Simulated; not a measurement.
# In2O6B2, a composed functional: a self-consistent calculation at fixed positions

Program: an electronic-structure code (development build), plane waves with its own PAW datasets. The cell is a slab in vacuum. It was generated, and needn't be a real material.

## Input

Lengths are in Å, energies in eV and positions fractional. Keys for the starting density, mixing and convergence are left out.

```yaml
crystal:
  lattice:
    - [4.897235, 0.0, 0.0]
    - [0.006076, 7.744075, 0.0]
    - [0.0, 0.0, 19.08909123]
  atoms:
    - { symbol: In, position: [0.429786, 0.661085, 0.55274417] }
    - { symbol: In, position: [0.43877, 0.158711, 0.55416245] }
    - { symbol: O, position: [0.070348, 0.521925, 0.51044589] }
    - { symbol: O, position: [0.643608, 0.40187, 0.5541524] }
    - { symbol: O, position: [0.567605, 0.692727, 0.4452805] }
    - { symbol: O, position: [0.283737, 0.193524, 0.44596081] }
    - { symbol: O, position: [0.216316, 0.909776, 0.55189299] }
    - { symbol: O, position: [0.78382, 0.020758, 0.50858905] }
    - { symbol: B, position: [0.935472, 0.412499, 0.55471951] }
    - { symbol: B, position: [0.929001, 0.913017, 0.55216966] }
kpoints:
  mp_grid: { grid: [4, 3, 1], shift: [0.5, 0.5, 0.0] }
magnetization:
  spin_polarized: false
scf:
  occupations: { method: fermi_dirac }
  lower_state_search: "off"
hamiltonian:
  pseudopotentials: { kind: paw }
  xc: { exchange: rpbe, correlation: lyp }
efield:
  axis: 3
  dipole_correction: true
basis:
  ecutwfc: 420
```

## Result

- Free energy: -14929.8386 eV per cell, -1492.9839 eV per atom (its zero depends on the PAW datasets)
- Energy extrapolated to zero smearing: -14929.6137 eV per cell
- Valence electrons: 68
- k-points at the start of the run: 6
- Spin: not polarised

Electrons near each atom are the smooth valence density's integral over a sphere (radii in Å: In 1.40, O 0.95, B 1.15). The spheres may overlap, only waves up to 11 Å⁻¹ are summed, and the values aren't ionic charges.

| Atom | Electrons |
|---|---|
| In 1 | 11.36 |
| In 2 | 11.40 |
| O 3 | 5.71 |
| O 4 | 5.76 |
| O 5 | 5.25 |
| O 6 | 5.24 |
| O 7 | 5.78 |
| O 8 | 5.71 |
| B 9 | 3.98 |
| B 10 | 4.04 |

Long-wave Fourier components of the smooth valence density, as the integral over the cell of the density times exp(-iG·r), in electrons:

| h k l | d, Å | Re | Im |
|---|---|---|---|
| 0 0 1 | 19.089 | -64.0 | 10.6 |
| 0 0 2 | 9.544 | 52.9 | -19.2 |
| 0 1 0 | 7.744 | 0.28 | -0.12 |
| 0 1 1 | 7.176 | -0.09 | 0.07 |
| 0 1 -1 | 7.176 | -0.48 | 0.07 |
| 0 0 3 | 6.363 | -37.3 | 24.3 |
| 0 1 2 | 6.014 | -0.03 | 0.06 |
| 0 1 -2 | 6.014 | 0.62 | 0.07 |
| 0 1 3 | 4.916 | 0.02 | -0.22 |
| 0 1 -3 | 4.916 | -0.64 | -0.25 |
| 1 0 0 | 4.897 | -17.0 | -7.52 |
| 0 0 4 | 4.772 | 20.3 | -25.8 |
| 1 0 1 | 4.744 | 16.8 | 3.69 |
| 1 0 -1 | 4.744 | 14.3 | 10.1 |

This state isn't known to be the ground state.
